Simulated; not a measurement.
# ZnAl2Se4, r2SCAN: a self-consistent calculation at fixed positions

Program: an electronic-structure code (development build), plane waves with its own PAW datasets. The cell is strained, with displaced atoms. It was generated, and needn't be a real material.

## Input

Lengths are in Å, energies in eV and positions fractional. Keys for the starting density, mixing and convergence are left out.

```yaml
crystal:
  lattice:
    - [-0.000744, 5.286768, -0.15779]
    - [5.60324, -0.000744, 0.011654]
    - [2.789706, 2.799282, -5.647547]
  atoms:
    - { symbol: Zn, position: [0.977562, 0.016838, 0.994734] }
    - { symbol: Al, position: [0.75084, 0.22972, 0.510803] }
    - { symbol: Se, position: [0.377343, 0.370076, 0.732941] }
    - { symbol: Se, position: [0.586513, 0.078072, 0.276138] }
    - { symbol: Se, position: [0.861932, 0.827066, 0.765022] }
    - { symbol: Se, position: [0.158713, 0.606247, 0.240037] }
    - { symbol: Al, position: [0.510393, 0.50572, 0.993063] }
kpoints:
  mp_grid: { grid: [4, 4, 3], shift: [0.5, 0.0, 0.5] }
magnetization:
  spin_polarized: false
scf:
  occupations: { method: fermi_dirac }
  lower_state_search: "off"
hamiltonian:
  pseudopotentials: { kind: paw }
  xc: r2scan
basis:
  ecutwfc: 500
```

## Result

- Free energy: -26324.6198 eV per cell, -3760.6600 eV per atom (its zero depends on the PAW datasets)
- Energy extrapolated to zero smearing: -26324.6198 eV per cell
- Valence electrons: 82
- k-points at the start of the run: 24
- Spin: not polarised

Electrons near each atom are the smooth valence density's integral over a sphere (radii in Å: Zn 1.40, Al 1.40, Se 1.40). The spheres may overlap, only waves up to 11 Å⁻¹ are summed, and the values aren't ionic charges.

| Atom | Electrons |
|---|---|
| Zn 1 | 11.39 |
| Al 2 | 2.16 |
| Se 3 | 15.24 |
| Se 4 | 15.14 |
| Se 5 | 15.33 |
| Se 6 | 15.24 |
| Al 7 | 2.66 |

Long-wave Fourier components of the smooth valence density, as the integral over the cell of the density times exp(-iG·r), in electrons:

| h k l | d, Å | Re | Im |
|---|---|---|---|
| 0 0 1 | 5.567 | 8.95 | 0.56 |
| 0 1 0 | 5.013 | 7.14 | 1.73 |
| 0 1 1 | 4.997 | 7.50 | 0.38 |
| 1 0 1 | 4.881 | 7.30 | 3.67 |
| 1 0 0 | 4.668 | 3.37 | -0.64 |
| 1 -1 0 | 3.843 | 9.46 | 3.86 |
| 1 1 1 | 3.843 | 9.06 | -0.49 |
| 1 -1 1 | 3.231 | 18.0 | 47.0 |
| 1 1 2 | 3.222 | 17.5 | -44.2 |
| 1 0 2 | 3.123 | 5.41 | 4.45 |
| 1 1 0 | 3.106 | 0.52 | 42.7 |
| 0 1 -1 | 3.100 | 7.17 | 5.68 |
| 1 -1 -1 | 3.098 | 3.17 | -41.7 |
| 0 1 2 | 3.088 | 8.71 | 2.54 |

This state isn't known to be the ground state.
